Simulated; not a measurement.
# CeW, r2SCAN: a self-consistent calculation at fixed positions

Program: an electronic-structure code (development build), plane waves with its own PAW datasets. The cell is a known structure type with other elements put in, then strained and with its atoms displaced. It was generated, and needn't be a real material.

## Input

Lengths are in Å, energies in eV and positions fractional. Keys for the starting density, mixing and convergence are left out.

```yaml
crystal:
  lattice:
    - [3.4786, 0.01695, -0.001778]
    - [0.01695, 3.488128, -0.006559]
    - [-0.001778, -0.006559, 3.465171]
  atoms:
    - { symbol: Ce, position: [0.530325, 0.511218, 0.498296] }
    - { symbol: W, position: [0.040576, 0.992126, 0.999638] }
kpoints:
  mp_grid: { grid: [5, 5, 5], shift: [0.0, 0.0, 0.0] }
magnetization:
  spin_polarized: false
scf:
  occupations: { method: fermi_dirac, width: 0.0437 }
  lower_state_search: standard
hamiltonian:
  pseudopotentials: { kind: paw }
  xc: r2scan
basis:
  ecutwfc: 500
```

## Result

- Free energy: -16985.2657 eV per cell, -8492.6328 eV per atom (its zero depends on the PAW datasets)
- Energy extrapolated to zero smearing: -16985.2512 eV per cell
- Valence electrons: 26
- k-points at the start of the run: 63
- Spin: not polarised

Electrons near each atom are the smooth valence density's integral over a sphere (radii in Å: Ce 1.40, W 1.40). The spheres may overlap, only waves up to 11 Å⁻¹ are summed, and the values aren't ionic charges.

| Atom | Electrons |
|---|---|
| Ce 1 | 9.68 |
| W 2 | 12.45 |

Long-wave Fourier components of the smooth valence density, as its integral over the cell times exp(-iG·r), in electrons:

| h k l | d, Å | Re | Im |
|---|---|---|---|
| 0 1 0 | 3.488 | 2.84 | 0.85 |
| 1 0 0 | 3.478 | 2.66 | -1.09 |
| 0 0 1 | 3.465 | 2.84 | -0.04 |
| 1 1 0 | 2.475 | 8.44 | -1.93 |
| 0 1 -1 | 2.463 | 8.56 | 0.03 |
| 1 0 -1 | 2.456 | 8.28 | -2.01 |
| 1 0 1 | 2.454 | 8.28 | -1.92 |
| 0 1 1 | 2.454 | 8.49 | 0.12 |
| 1 -1 0 | 2.451 | 8.21 | -2.02 |
| 1 1 -1 | 2.017 | 2.43 | -0.42 |
| 1 1 1 | 2.011 | 2.42 | -0.43 |
| 1 -1 1 | 2.003 | 2.28 | -1.00 |
| 1 -1 -1 | 1.999 | 2.28 | -0.98 |
| 0 2 0 | 1.744 | 3.25 | 0.17 |

This state isn't known to be the ground state.
